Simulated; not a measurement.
# Ru8Sb8, r2SCAN: a self-consistent calculation at fixed positions

Program: an electronic-structure code (development build), plane waves with its own PAW datasets. The cell is a slab in vacuum. It was generated, and needn't be a real material.

## Input

Lengths are in Å, energies in eV and positions fractional. Keys for the starting density, mixing and convergence are left out.

```yaml
crystal:
  lattice:
    - [3.742637, 0.0, 0.0]
    - [0.00214, 6.619312, 0.0]
    - [0.0, 0.0, 27.48391667]
  atoms:
    - { symbol: Ru, position: [0.208471, 0.184487, 0.36346219] }
    - { symbol: Ru, position: [0.212214, 0.229106, 0.58570484] }
    - { symbol: Ru, position: [0.724303, 0.690608, 0.47258359] }
    - { symbol: Ru, position: [0.768213, 0.705972, 0.69072821] }
    - { symbol: Ru, position: [0.262113, 0.288905, 0.48406981] }
    - { symbol: Ru, position: [0.276058, 0.308866, 0.68756715] }
    - { symbol: Ru, position: [0.770752, 0.803863, 0.36259558] }
    - { symbol: Ru, position: [0.743495, 0.820656, 0.5816416] }
    - { symbol: Sb, position: [0.231961, 0.613957, 0.41521434] }
    - { symbol: Sb, position: [0.243648, 0.646389, 0.62910942] }
    - { symbol: Sb, position: [0.750898, 0.091034, 0.43519965] }
    - { symbol: Sb, position: [0.752009, 0.131346, 0.65524756] }
    - { symbol: Sb, position: [0.221282, 0.943264, 0.30927179] }
    - { symbol: Sb, position: [0.255865, 0.914017, 0.51779405] }
    - { symbol: Sb, position: [0.749521, 0.431356, 0.32795062] }
    - { symbol: Sb, position: [0.843007, 0.41608, 0.54025318] }
kpoints:
  mp_grid: { grid: [5, 3, 1], shift: [0.5, 0.0, 0.0] }
magnetization:
  spin_polarized: false
scf:
  occupations: { method: methfessel_paxton, width: 0.0909 }
  lower_state_search: "off"
hamiltonian:
  pseudopotentials: { kind: paw }
  xc: r2scan
efield:
  axis: 3
  dipole_correction: true
basis:
  ecutwfc: 500
```

## Result

- Free energy: -99109.8569 eV per cell, -6194.3661 eV per atom (its zero depends on the PAW datasets)
- Energy extrapolated to zero smearing: -99109.8572 eV per cell
- Valence electrons: 248
- k-points at the start of the run: 8
- Spin: not polarised

Electrons near each atom are the smooth valence density's integral over a sphere (radii in Å: Ru 1.40, Sb 1.40). The spheres may overlap, only waves up to 11 Å⁻¹ are summed, and the values aren't ionic charges.

| Atom | Electrons |
|---|---|
| Ru 1 | 15.54 |
| Ru 2 | 15.44 |
| Ru 3 | 15.46 |
| Ru 4 | 14.97 |
| Ru 5 | 15.47 |
| Ru 6 | 15.29 |
| Ru 7 | 15.43 |
| Ru 8 | 15.33 |
| Sb 9 | 13.37 |
| Sb 10 | 13.39 |
| Sb 11 | 13.26 |
| Sb 12 | 13.48 |
| Sb 13 | 13.62 |
| Sb 14 | 13.35 |
| Sb 15 | 13.14 |
| Sb 16 | 13.67 |

Long-wave Fourier components of the smooth valence density, as its integral over the cell times exp(-iG·r), in electrons:

| h k l | d, Å | Re | Im |
|---|---|---|---|
| 0 0 1 | 27.484 | -178 | 5.08 |
| 0 0 2 | 13.742 | 37.2 | -2.56 |
| 0 0 3 | 9.161 | 48.8 | -3.37 |
| 0 0 4 | 6.871 | -32.3 | 2.72 |
| 0 1 0 | 6.619 | 3.19 | 0.48 |
| 0 1 1 | 6.435 | 2.05 | -11.8 |
| 0 1 -1 | 6.435 | -6.01 | 10.8 |
| 0 1 2 | 5.963 | -5.48 | 8.44 |
| 0 1 -2 | 5.963 | 3.89 | -6.80 |
| 0 0 5 | 5.497 | -24.1 | 4.88 |
| 0 1 3 | 5.365 | 6.10 | 5.12 |
| 0 1 -3 | 5.365 | 1.01 | -6.29 |
| 0 1 4 | 4.767 | -6.35 | -13.5 |
| 0 1 -4 | 4.767 | -4.01 | 9.20 |

This state isn't known to be the ground state.
